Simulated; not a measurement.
# Pb2Zn2O8H2, a composed functional: a self-consistent calculation at fixed positions

Program: an electronic-structure code (development build), plane waves with its own PAW datasets. The cell is a known structure type with other elements put in, at an estimated volume. It was generated, and needn't be a real material.

## Input

Lengths are in Å, energies in eV and positions fractional. Keys for the starting density, mixing and convergence are left out.

```yaml
crystal:
  lattice:
    - [4.40828, 0.0, 0.0]
    - [2.20414, -5.297063, 0.0]
    - [0.001979, 0.0, -5.967443]
  atoms:
    - { symbol: Pb, position: [0.77094, 0.38992, 0.6449] }
    - { symbol: Pb, position: [0.16086, 0.61008, 0.1449] }
    - { symbol: Zn, position: [0.4641, 0.0024, 0.8962] }
    - { symbol: Zn, position: [0.4665, 0.9976, 0.3962] }
    - { symbol: O, position: [0.7014, 0.1132, 0.6455] }
    - { symbol: O, position: [0.8146, 0.8868, 0.1455] }
    - { symbol: O, position: [0.0416, 0.3128, 0.4301] }
    - { symbol: O, position: [0.3544, 0.6872, 0.9301] }
    - { symbol: O, position: [0.5753, 0.3174, 0.4285] }
    - { symbol: O, position: [0.8927, 0.6826, 0.9285] }
    - { symbol: O, position: [0.2081, 0.1758, 0.1468] }
    - { symbol: O, position: [0.3839, 0.8242, 0.6468] }
    - { symbol: H, position: [0.035, 0.33, 0.14] }
    - { symbol: H, position: [0.365, 0.67, 0.64] }
kpoints:
  mp_grid: { grid: [5, 4, 3], shift: [0.5, 0.5, 0.5] }
magnetization:
  spin_polarized: false
scf:
  occupations: { method: fermi_dirac }
  lower_state_search: "off"
hamiltonian:
  pseudopotentials: { kind: paw }
  xc: { exchange: r2scan, correlation: pbesol }
basis:
  ecutwfc: 500
```

## Result

- Free energy: -35085.9391 eV per cell, -2506.1385 eV per atom (its zero depends on the PAW datasets)
- Energy extrapolated to zero smearing: -35085.8213 eV per cell
- Valence electrons: 102
- k-points at the start of the run: 30
- Spin: not polarised

Electrons near each atom are the smooth valence density's integral over a sphere (radii in Å: Pb 1.40, Zn 1.40, O 0.95, H 0.66). The spheres may overlap, only waves up to 11 Å⁻¹ are summed, and the values aren't ionic charges.

| Atom | Electrons |
|---|---|
| Pb 1 | 14.38 |
| Pb 2 | 14.38 |
| Zn 3 | 12.04 |
| Zn 4 | 12.04 |
| O 5 | 5.96 |
| O 6 | 5.96 |
| O 7 | 6.02 |
| O 8 | 6.02 |
| O 9 | 5.96 |
| O 10 | 5.96 |
| O 11 | 6.01 |
| O 12 | 6.01 |
| H 13 | 1.24 |
| H 14 | 1.24 |

Long-wave Fourier components of the smooth valence density, as its integral over the cell times exp(-iG·r), in electrons:

| h k l | d, Å | Re | Im |
|---|---|---|---|
| 0 1 0 | 5.297 | 7.62 | 0.00 |
| 1 0 0 | 4.070 | -12.9 | -2.14 |
| 1 1 0 | 4.070 | -12.9 | -2.14 |
| 0 1 1 | 3.962 | -1.54 | 21.8 |
| 0 1 -1 | 3.962 | 1.54 | 21.8 |
| 1 0 1 | 3.363 | -4.54 | -21.2 |
| 1 1 1 | 3.363 | 4.54 | 21.2 |
| 1 0 -1 | 3.362 | 20.1 | -2.28 |
| 1 1 -1 | 3.362 | -20.1 | 2.28 |
| 0 0 2 | 2.984 | 7.02 | -2.54 |
| 1 2 0 | 2.756 | -28.7 | -0.52 |
| 1 -1 0 | 2.756 | -28.7 | -0.52 |
| 0 2 0 | 2.648 | 2.93 | 0.00 |
| 0 1 2 | 2.600 | 0.06 | 10.3 |

This state isn't known to be the ground state.
